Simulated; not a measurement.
# Br6Cr2Rb2, r2SCAN: a self-consistent calculation at fixed positions

Program: an electronic-structure code (development build), plane waves with its own PAW datasets. The cell is a known structure type with other elements put in, at an estimated volume. It was generated, and needn't be a real material.

## Input

Lengths are in Å, energies in eV and positions fractional. Keys for the starting density, mixing and convergence are left out.

```yaml
crystal:
  lattice:
    - [3.761499, 6.515107, 0.0]
    - [-3.761499, 6.515107, 0.0]
    - [0.0, 0.0, 6.246565]
  atoms:
    - { symbol: Br, position: [0.163, 0.163, 0.25] }
    - { symbol: Br, position: [0.837, 0.326, 0.75] }
    - { symbol: Br, position: [0.674, 0.163, 0.25] }
    - { symbol: Br, position: [0.837, 0.837, 0.75] }
    - { symbol: Br, position: [0.163, 0.674, 0.25] }
    - { symbol: Br, position: [0.326, 0.837, 0.75] }
    - { symbol: Cr, position: [0.0, 0.0, 0.0] }
    - { symbol: Cr, position: [0.0, 0.0, 0.5] }
    - { symbol: Rb, position: [0.3333, 0.3334, 0.75] }
    - { symbol: Rb, position: [0.6666, 0.6667, 0.25] }
kpoints:
  mp_grid: { grid: [3, 3, 3], shift: [0.0, 0.0, 0.5] }
magnetization:
  spin_polarized: false
scf:
  occupations: { method: fermi_dirac, width: 0.1154 }
  lower_state_search: "off"
hamiltonian:
  pseudopotentials: { kind: paw }
  xc: r2scan
basis:
  ecutwfc: 500
```

## Result

- Free energy: -30087.9623 eV per cell, -3008.7962 eV per atom (its zero depends on the PAW datasets)
- Energy extrapolated to zero smearing: -30087.6462 eV per cell
- Valence electrons: 88
- k-points at the start of the run: 8
- Spin: not polarised

Electrons near each atom are the smooth valence density's integral over a sphere (radii in Å: Br 1.40, Cr 1.40, Rb 1.40). The spheres may overlap, only waves up to 11 Å⁻¹ are summed, and the values aren't ionic charges.

| Atom | Electrons |
|---|---|
| Br 1 | 6.13 |
| Br 2 | 6.13 |
| Br 3 | 6.13 |
| Br 4 | 6.13 |
| Br 5 | 6.13 |
| Br 6 | 6.13 |
| Cr 7 | 13.00 |
| Cr 8 | 13.00 |
| Rb 9 | 7.43 |
| Rb 10 | 7.43 |

Long-wave Fourier components of the smooth valence density, as the integral over the cell of the density times exp(-iG·r), in electrons:

| h k l | d, Å | Re | Im |
|---|---|---|---|
| 0 1 0 | 6.515 | 24.7 | 0.00 |
| 1 0 0 | 6.515 | 24.7 | 0.00 |
| 1 1 0 | 6.515 | 24.7 | 0.00 |
| 0 1 1 | 4.509 | 2.63 | 0.00 |
| 0 1 -1 | 4.509 | -2.63 | 0.00 |
| 1 0 1 | 4.509 | 2.63 | 0.00 |
| 1 0 -1 | 4.509 | -2.63 | 0.00 |
| 1 1 1 | 4.509 | -2.63 | 0.00 |
| 1 1 -1 | 4.509 | 2.63 | 0.00 |
| 1 -1 0 | 3.761 | 23.5 | 0.01 |
| 1 2 0 | 3.761 | 23.5 | 0.00 |
| 2 1 0 | 3.761 | 23.5 | 0.00 |
| 0 2 0 | 3.258 | 5.17 | 0.00 |
| 2 0 0 | 3.258 | 5.17 | 0.00 |

This state isn't known to be the ground state. Spin polarisation was switched off, and a magnetic state may lie much lower.
